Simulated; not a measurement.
# PuB2, r2SCAN: a self-consistent calculation at fixed positions

Program: an electronic-structure code (development build), plane waves with its own PAW datasets. The cell is a known structure type with other elements put in, at an estimated volume. It was generated, and needn't be a real material.

## Input

Lengths are in Å, energies in eV and positions fractional. Keys for the starting density, mixing and convergence are left out.

```yaml
crystal:
  lattice:
    - [1.623847, 2.812582, 0.0]
    - [-1.623847, 2.812582, 0.0]
    - [0.0, 0.0, 3.943349]
  atoms:
    - { symbol: Pu, position: [0.0, 0.0, 0.0] }
    - { symbol: B, position: [0.3333, 0.3334, 0.5] }
    - { symbol: B, position: [0.6666, 0.6667, 0.5] }
kpoints:
  mp_grid: { grid: [6, 6, 5], shift: [0.0, 0.0, 0.0] }
magnetization:
  spin_polarized: false
scf:
  occupations: { method: fermi_dirac, width: 0.0209 }
  lower_state_search: standard
hamiltonian:
  pseudopotentials: { kind: paw }
  xc: r2scan
basis:
  ecutwfc: 500
```

## Result

- Free energy: -15390.7893 eV per cell, -5130.2631 eV per atom (its zero depends on the PAW datasets)
- Energy extrapolated to zero smearing: -15390.7839 eV per cell
- Valence electrons: 22
- k-points at the start of the run: 92 (the crystal's symmetry wasn't imposed)
- Spin: not polarised

Electrons near each atom are the smooth valence density's integral over a sphere (radii in Å: Pu 1.40, B 1.15). The spheres may overlap, only waves up to 11 Å⁻¹ are summed, and the values aren't ionic charges.

| Atom | Electrons |
|---|---|
| Pu 1 | 13.42 |
| B 2 | 3.03 |
| B 3 | 3.03 |

Long-wave Fourier components of the smooth valence density, as the integral over the cell of the density times exp(-iG·r), in electrons:

| h k l | d, Å | Re | Im |
|---|---|---|---|
| 0 0 1 | 3.943 | 6.12 | 0.00 |
| 0 1 0 | 2.813 | 5.37 | 0.00 |
| 1 0 0 | 2.813 | 5.37 | 0.00 |
| 1 1 0 | 2.813 | 5.36 | 0.00 |
| 0 1 1 | 2.290 | 5.38 | 0.00 |
| 0 1 -1 | 2.290 | 5.37 | 0.00 |
| 1 0 1 | 2.290 | 5.37 | 0.00 |
| 1 0 -1 | 2.290 | 5.38 | 0.00 |
| 1 1 1 | 2.290 | 5.37 | 0.00 |
| 1 1 -1 | 2.290 | 5.37 | 0.00 |
| 0 0 2 | 1.972 | 4.12 | 0.00 |
| 1 -1 0 | 1.624 | 1.77 | 0.00 |
| 1 2 0 | 1.624 | 1.77 | 0.00 |
| 2 1 0 | 1.624 | 1.77 | 0.00 |

This state isn't known to be the ground state.
